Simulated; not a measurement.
# Pb, a composed functional: a self-consistent calculation at fixed positions

Program: an electronic-structure code (development build), plane waves with its own PAW datasets. The system is an isolated atom, molecule or cluster in a periodic box.

## Input

Lengths are in Å, energies in eV and positions fractional. Keys for the starting density, mixing and convergence are left out.

```yaml
crystal:
  lattice:
    - [9.787423, 0.0, 0.0]
    - [0.0, 9.340451, 0.0]
    - [0.0, 0.0, 10.75413]
  atoms:
    - { symbol: Pb, position: [0.106869, 0.333937, 0.894391] }
kpoints:
  mp_grid: { grid: [1, 1, 1], shift: [0.0, 0.0, 0.0] }
magnetization:
  spin_polarized: false
scf:
  occupations: { method: fermi_dirac }
  lower_state_search: "off"
hamiltonian:
  pseudopotentials: { kind: paw }
  xc: { exchange: { b88: 0.32, pbe: 0.68 }, correlation: pbe }
basis:
  ecutwfc: 420
```

## Result

- Free energy: -11917.2383 eV per cell, -11917.2383 eV per atom (its zero depends on the PAW datasets)
- Energy extrapolated to zero smearing: -11917.0474 eV per cell
- Valence electrons: 14
- k-points at the start of the run: 1
- Spin: not polarised

Electrons near each atom are the smooth valence density's integral over a sphere (radii in Å: Pb 1.40). The spheres may overlap, only waves up to 11 Å⁻¹ are summed, and the values aren't ionic charges.

| Atom | Electrons |
|---|---|
| Pb 1 | 11.85 |

Long-wave Fourier components of the smooth valence density, as its integral over the cell times exp(-iG·r), in electrons:

| h k l | d, Å | Re | Im |
|---|---|---|---|
| 0 0 1 | 10.754 | 10.3 | 8.09 |
| 1 0 0 | 9.787 | 10.2 | -8.07 |
| 0 1 0 | 9.341 | -6.49 | -11.1 |
| 1 0 1 | 7.238 | 12.2 | -0.10 |
| 1 0 -1 | 7.238 | 2.86 | -11.9 |
| 0 1 1 | 7.052 | 1.65 | -12.0 |
| 0 1 -1 | 7.052 | -11.3 | -4.51 |
| 1 1 0 | 6.757 | -11.2 | -4.37 |
| 1 -1 0 | 6.757 | 1.73 | 11.9 |
| 1 1 1 | 5.721 | -5.80 | -9.79 |
| 1 1 -1 | 5.721 | -10.9 | 3.27 |
| 1 -1 1 | 5.721 | -5.65 | 9.88 |
| 1 -1 -1 | 5.721 | 8.22 | 7.87 |
| 0 0 2 | 5.377 | 2.68 | 10.8 |

This state isn't known to be the ground state.
